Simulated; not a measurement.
# LaYbSe2, PBE: a self-consistent calculation at fixed positions

Program: an electronic-structure code (development build), plane waves with its own PAW datasets. The cell is a known structure type with other elements put in, then strained and with its atoms displaced. It was generated, and needn't be a real material.

## Input

Lengths are in Å, energies in eV and positions fractional. Keys for the starting density, mixing and convergence are left out.

```yaml
crystal:
  lattice:
    - [2.095858, 3.504785, 0.023128]
    - [-2.052354, 3.479668, 0.039513]
    - [-2.097009, 1.218071, 7.582708]
  atoms:
    - { symbol: La, position: [0.512154, 0.993726, 0.530934] }
    - { symbol: Yb, position: [0.949648, 0.044639, 0.025502] }
    - { symbol: Se, position: [0.255405, 0.451507, 0.799488] }
    - { symbol: Se, position: [0.730154, 0.526938, 0.199949] }
kpoints:
  mp_grid: { grid: [5, 5, 3], shift: [0.5, 0.5, 0.5] }
magnetization:
  spin_polarized: false
scf:
  occupations: { method: fermi_dirac }
  lower_state_search: "off"
hamiltonian:
  pseudopotentials: { kind: paw }
  xc: pbe
basis:
  ecutwfc: 420
```

## Result

- Free energy: -30990.1023 eV per cell, -7747.5256 eV per atom (its zero depends on the PAW datasets)
- Energy extrapolated to zero smearing: -30990.0380 eV per cell
- Valence electrons: 67
- k-points at the start of the run: 38
- Spin: not polarised

Electrons near each atom are the smooth valence density's integral over a sphere (radii in Å: La 1.40, Yb 1.40, Se 1.40). The spheres may overlap, only waves up to 11 Å⁻¹ are summed, and the values aren't ionic charges.

| Atom | Electrons |
|---|---|
| La 1 | 8.17 |
| Yb 2 | 22.20 |
| Se 3 | 15.14 |
| Se 4 | 15.21 |

Long-wave Fourier components of the smooth valence density, as its integral over the cell times exp(-iG·r), in electrons:

| h k l | d, Å | Re | Im |
|---|---|---|---|
| 0 0 1 | 7.563 | 22.3 | -1.78 |
| 0 0 2 | 3.781 | 2.47 | -8.07 |
| 1 0 0 | 3.543 | 10.1 | 5.93 |
| 0 1 1 | 3.513 | 9.39 | -6.98 |
| 1 1 0 | 3.442 | 9.12 | 0.37 |
| 1 0 -1 | 3.417 | -2.50 | 7.70 |
| 0 1 0 | 3.370 | -1.18 | -6.24 |
| 1 1 1 | 3.354 | -1.04 | -5.93 |
| 1 0 1 | 3.034 | 40.6 | 2.46 |
| 0 1 2 | 3.029 | 37.7 | -9.28 |
| 1 1 -1 | 2.950 | 38.9 | 5.91 |
| 1 0 -2 | 2.811 | -1.52 | 7.90 |
| 1 1 2 | 2.791 | 2.63 | -4.08 |
| 0 1 -1 | 2.773 | 1.42 | -3.42 |

This state isn't known to be the ground state.
